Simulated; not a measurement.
# In3Tb, r2SCAN: a self-consistent calculation at fixed positions

Program: an electronic-structure code (development build), plane waves with its own PAW datasets. The cell is a known structure type with other elements put in, then strained and with its atoms displaced. It was generated, and needn't be a real material.

## Input

Lengths are in Å, energies in eV and positions fractional. Keys for the starting density, mixing and convergence are left out.

```yaml
crystal:
  lattice:
    - [-0.010558, 3.558629, 3.619301]
    - [3.482226, 0.03346, 3.575283]
    - [3.501778, 3.534163, 0.013908]
  atoms:
    - { symbol: In, position: [0.230056, 0.250673, 0.259196] }
    - { symbol: In, position: [0.757704, 0.765214, 0.718817] }
    - { symbol: In, position: [0.01834, 0.981743, 0.009859] }
    - { symbol: Tb, position: [0.522624, 0.485222, 0.473793] }
kpoints:
  mp_grid: { grid: [5, 5, 5], shift: [0.5, 0.5, 0.5] }
magnetization:
  spin_polarized: false
scf:
  occupations: { method: fermi_dirac }
  lower_state_search: standard
hamiltonian:
  pseudopotentials: { kind: paw }
  xc: r2scan
basis:
  ecutwfc: 500
```

## Result

- Free energy: -26787.3750 eV per cell, -6696.8438 eV per atom (its zero depends on the PAW datasets)
- Energy extrapolated to zero smearing: -26787.2914 eV per cell
- Valence electrons: 58
- k-points at the start of the run: 63
- Spin: not polarised

Electrons near each atom are the smooth valence density's integral over a sphere (radii in Å: In 1.40, Tb 1.40). The spheres may overlap, only waves up to 11 Å⁻¹ are summed, and the values aren't ionic charges.

| Atom | Electrons |
|---|---|
| In 1 | 11.66 |
| In 2 | 11.65 |
| In 3 | 11.54 |
| Tb 4 | 16.99 |

Long-wave Fourier components of the smooth valence density, as its integral over the cell times exp(-iG·r), in electrons:

| h k l | d, Å | Re | Im |
|---|---|---|---|
| 1 0 0 | 4.116 | -2.94 | 1.01 |
| 1 1 1 | 4.100 | -4.69 | -2.23 |
| 0 0 1 | 4.079 | -6.84 | -3.08 |
| 0 1 0 | 4.049 | -3.76 | -0.29 |
| 1 1 0 | 3.590 | 4.52 | -0.46 |
| 1 0 1 | 3.529 | 4.31 | -3.07 |
| 0 1 1 | 3.497 | 3.92 | 3.45 |
| 2 1 1 | 2.538 | 29.0 | -0.18 |
| 1 0 -1 | 2.516 | 28.2 | -3.74 |
| 0 1 -1 | 2.497 | 28.3 | -1.07 |
| 1 2 1 | 2.494 | 28.5 | 2.47 |
| 1 1 2 | 2.487 | 28.0 | 3.52 |
| 1 -1 0 | 2.481 | 28.0 | -2.61 |
| 2 1 0 | 2.171 | -5.49 | 0.94 |

This state isn't known to be the ground state.
